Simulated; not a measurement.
# Pt4Dy2, a composed functional: a self-consistent calculation at fixed positions

Program: an electronic-structure code (development build), plane waves with its own PAW datasets. The cell is strained, with displaced atoms. It was generated, and needn't be a real material.

## Input

Lengths are in Å, energies in eV and positions fractional. Keys for the starting density, mixing and convergence are left out.

```yaml
crystal:
  lattice:
    - [-0.069283, 3.698937, 3.777682]
    - [3.905968, -0.150923, 3.859323]
    - [3.755302, 3.629912, -0.000258]
  atoms:
    - { symbol: Pt, position: [0.62419, 0.633602, 0.608383] }
    - { symbol: Pt, position: [0.151469, 0.633722, 0.625372] }
    - { symbol: Pt, position: [0.596974, 0.622188, 0.142827] }
    - { symbol: Pt, position: [0.645584, 0.112784, 0.624176] }
    - { symbol: Dy, position: [0.065162, 0.98558, 0.968598] }
    - { symbol: Dy, position: [0.266701, 0.244028, 0.236878] }
kpoints:
  mp_grid: { grid: [4, 4, 4], shift: [0.5, 0.0, 0.5] }
magnetization:
  spin_polarized: false
scf:
  occupations: { method: gaussian, width: 0.0152 }
  lower_state_search: "off"
hamiltonian:
  pseudopotentials: { kind: paw }
  xc:
    exchange: { pbe: { weight: 1.0, kappa: 0.788, mu: 0.1273 } }
    correlation: pbe
basis:
  ecutwfc: 420
```

## Result

- Free energy: -70472.5464 eV per cell, -11745.4244 eV per atom (its zero depends on the PAW datasets)
- Energy extrapolated to zero smearing: -70472.5390 eV per cell
- Valence electrons: 112
- k-points at the start of the run: 32
- Spin: not polarised

Electrons near each atom are the smooth valence density's integral over a sphere (radii in Å: Pt 1.40, Dy 1.40). The spheres may overlap, only waves up to 11 Å⁻¹ are summed, and the values aren't ionic charges.

| Atom | Electrons |
|---|---|
| Pt 1 | 17.22 |
| Pt 2 | 17.22 |
| Pt 3 | 17.22 |
| Pt 4 | 17.08 |
| Dy 5 | 18.01 |
| Dy 6 | 17.97 |

Long-wave Fourier components of the smooth valence density, as its integral over the cell times exp(-iG·r), in electrons:

| h k l | d, Å | Re | Im |
|---|---|---|---|
| 0 1 0 | 4.543 | -2.04 | 7.44 |
| 1 0 0 | 4.416 | -9.24 | -4.24 |
| 0 0 1 | 4.311 | -5.32 | 5.13 |
| 1 1 1 | 4.308 | -6.61 | -3.38 |
| 0 1 1 | 3.860 | -0.45 | 2.38 |
| 1 1 0 | 3.817 | 4.71 | -3.70 |
| 1 0 1 | 3.735 | 0.81 | -2.78 |
| 1 -1 0 | 2.764 | 22.2 | -2.08 |
| 1 2 1 | 2.742 | 23.1 | -1.78 |
| 0 1 -1 | 2.698 | 23.1 | -5.76 |
| 1 0 -1 | 2.687 | 21.3 | -12.2 |
| 2 1 1 | 2.642 | 21.5 | -3.03 |
| 1 1 2 | 2.610 | 22.3 | -1.75 |
| 0 2 1 | 2.375 | 19.0 | 26.5 |

This state isn't known to be the ground state.
